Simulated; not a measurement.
# Pt2Ti2, PBE with spin-orbit coupling: a self-consistent calculation at fixed positions

Program: an electronic-structure code (development build), plane waves with its own PAW datasets. The cell is strained, with displaced atoms. It was generated, and needn't be a real material.

## Input

Lengths are in Å, energies in eV and positions fractional. Keys for the starting density, mixing and convergence are left out.

```yaml
crystal:
  lattice:
    - [3.364733, -0.085446, -3.282014]
    - [-0.053437, 3.259365, 0.032009]
    - [3.297335, -0.021429, 3.214615]
  atoms:
    - { symbol: Pt, position: [9.2e-05, 0.996973, 0.996282] }
    - { symbol: Pt, position: [0.501325, 0.005525, 0.483623] }
    - { symbol: Ti, position: [0.99617, 0.50231, 0.494226], spin: 1, spin_axis: [0.71602, -0.00465, 0.69806] }
    - { symbol: Ti, position: [0.501866, 0.499621, 0.002779], spin: 1, spin_axis: [0.71602, -0.00465, 0.69806] }
kpoints:
  mp_grid: { grid: [4, 6, 4], shift: [0.0, 0.0, 0.5] }
magnetization:
  noncollinear: true
  spin_orbit: true
scf:
  occupations: { method: fermi_dirac }
hamiltonian:
  pseudopotentials: { kind: paw_fr }
  xc: pbe
basis:
  ecutwfc: 420
```

## Result

- Free energy: -30117.6580 eV per cell, -7529.4145 eV per atom (its zero depends on the PAW datasets)
- Energy extrapolated to zero smearing: -30117.5545 eV per cell
- Valence electrons: 60
- k-points at the start of the run: 96
- Spin: spinor wavefunctions, with every site's spin moment under 0.01 μB

Electrons near each atom are the smooth valence density's integral over a sphere (radii in Å: Pt 1.40, Ti 1.40). The spheres may overlap, only waves up to 11 Å⁻¹ are summed, and the values aren't ionic charges.

| Atom | Electrons |
|---|---|
| Pt 1 | 16.93 |
| Pt 2 | 16.94 |
| Ti 3 | 10.74 |
| Ti 4 | 10.75 |

Long-wave Fourier components of the smooth valence density, as its integral over the cell times exp(-iG·r), in electrons:

| h k l | d, Å | Re | Im |
|---|---|---|---|
| 1 0 0 | 4.697 | 0.00 | 0.46 |
| 0 0 1 | 4.603 | 0.08 | -1.65 |
| 1 0 1 | 3.329 | 8.03 | 1.16 |
| 0 1 0 | 3.258 | 7.91 | -0.09 |
| 1 0 -1 | 3.247 | 7.82 | -1.54 |
| 1 -1 0 | 2.724 | 0.01 | -0.81 |
| 0 1 -1 | 2.670 | 0.08 | 0.81 |
| 1 1 0 | 2.632 | 0.01 | 0.47 |
| 1 -1 1 | 2.367 | 28.0 | 1.34 |
| 2 0 0 | 2.348 | 27.8 | 0.00 |
| 1 -1 -1 | 2.322 | 27.4 | -0.93 |
| 0 0 2 | 2.302 | 26.9 | 2.20 |
| 1 1 1 | 2.292 | 26.9 | 0.91 |
| 1 1 -1 | 2.278 | 26.6 | -1.28 |

This state isn't known to be the ground state.
